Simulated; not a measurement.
# Te8Mo4, PBE: a self-consistent calculation at fixed positions

Program: an electronic-structure code (development build), plane waves with its own PAW datasets. The cell is strained, with displaced atoms. It was generated, and needn't be a real material.

## Input

Lengths are in Å, energies in eV and positions fractional. Keys for the starting density, mixing and convergence are left out.

```yaml
crystal:
  lattice:
    - [6.277706, 0.039819, -0.184802]
    - [0.021822, 3.453492, -0.051127]
    - [-1.342661, -0.20975, 13.978561]
  atoms:
    - { symbol: Te, position: [0.568007, 0.805507, 0.349663] }
    - { symbol: Te, position: [0.441453, 0.248016, 0.647128] }
    - { symbol: Te, position: [0.598146, 0.213503, 0.099835] }
    - { symbol: Te, position: [0.408079, 0.777156, 0.914581] }
    - { symbol: Te, position: [0.093421, 0.710386, 0.140649] }
    - { symbol: Te, position: [0.937657, 0.270177, 0.850241] }
    - { symbol: Mo, position: [0.341229, 0.72214, 0.529473] }
    - { symbol: Mo, position: [0.677611, 0.249547, 0.485431] }
    - { symbol: Te, position: [0.05627, 0.193591, 0.398] }
    - { symbol: Te, position: [0.943805, 0.760289, 0.580072] }
    - { symbol: Mo, position: [0.148374, 0.24093, 0.021357] }
    - { symbol: Mo, position: [0.811286, 0.782517, 0.994007] }
kpoints:
  mp_grid: { grid: [3, 5, 2], shift: [0.5, 0.5, 0.5] }
magnetization:
  spin_polarized: false
scf:
  occupations: { method: fermi_dirac }
  lower_state_search: "off"
hamiltonian:
  pseudopotentials: { kind: paw }
  xc: pbe
basis:
  ecutwfc: 420
```

## Result

- Free energy: -75662.0407 eV per cell, -6305.1701 eV per atom (its zero depends on the PAW datasets)
- Energy extrapolated to zero smearing: -75661.9513 eV per cell
- Valence electrons: 184
- k-points at the start of the run: 15
- Spin: not polarised

Electrons near each atom are the smooth valence density's integral over a sphere (radii in Å: Te 1.40, Mo 1.40). The spheres may overlap, only waves up to 11 Å⁻¹ are summed, and the values aren't ionic charges.

| Atom | Electrons |
|---|---|
| Te 1 | 14.24 |
| Te 2 | 14.45 |
| Te 3 | 14.21 |
| Te 4 | 14.18 |
| Te 5 | 14.53 |
| Te 6 | 14.17 |
| Mo 7 | 13.01 |
| Mo 8 | 12.96 |
| Te 9 | 14.09 |
| Te 10 | 14.30 |
| Mo 11 | 13.12 |
| Mo 12 | 12.95 |

Long-wave Fourier components of the smooth valence density, as its integral over the cell times exp(-iG·r), in electrons:

| h k l | d, Å | Re | Im |
|---|---|---|---|
| 0 0 1 | 13.929 | 0.57 | -2.65 |
| 0 0 2 | 6.964 | 55.3 | -4.57 |
| 1 0 0 | 6.231 | 1.79 | 1.02 |
| 1 0 -1 | 5.972 | 9.36 | -0.70 |
| 1 0 1 | 5.441 | 14.7 | -2.66 |
| 1 0 -2 | 4.961 | 11.0 | -0.59 |
| 0 0 3 | 4.643 | 0.97 | -0.17 |
| 1 0 2 | 4.380 | -5.01 | 4.92 |
| 1 0 -3 | 3.967 | -20.5 | 4.47 |
| 1 0 3 | 3.519 | -7.87 | -5.91 |
| 0 0 4 | 3.482 | -32.1 | -10.0 |
| 0 1 0 | 3.452 | 9.07 | -0.39 |
| 0 1 -1 | 3.374 | -7.20 | 4.71 |
| 0 1 1 | 3.329 | 5.44 | -4.06 |

This state isn't known to be the ground state.
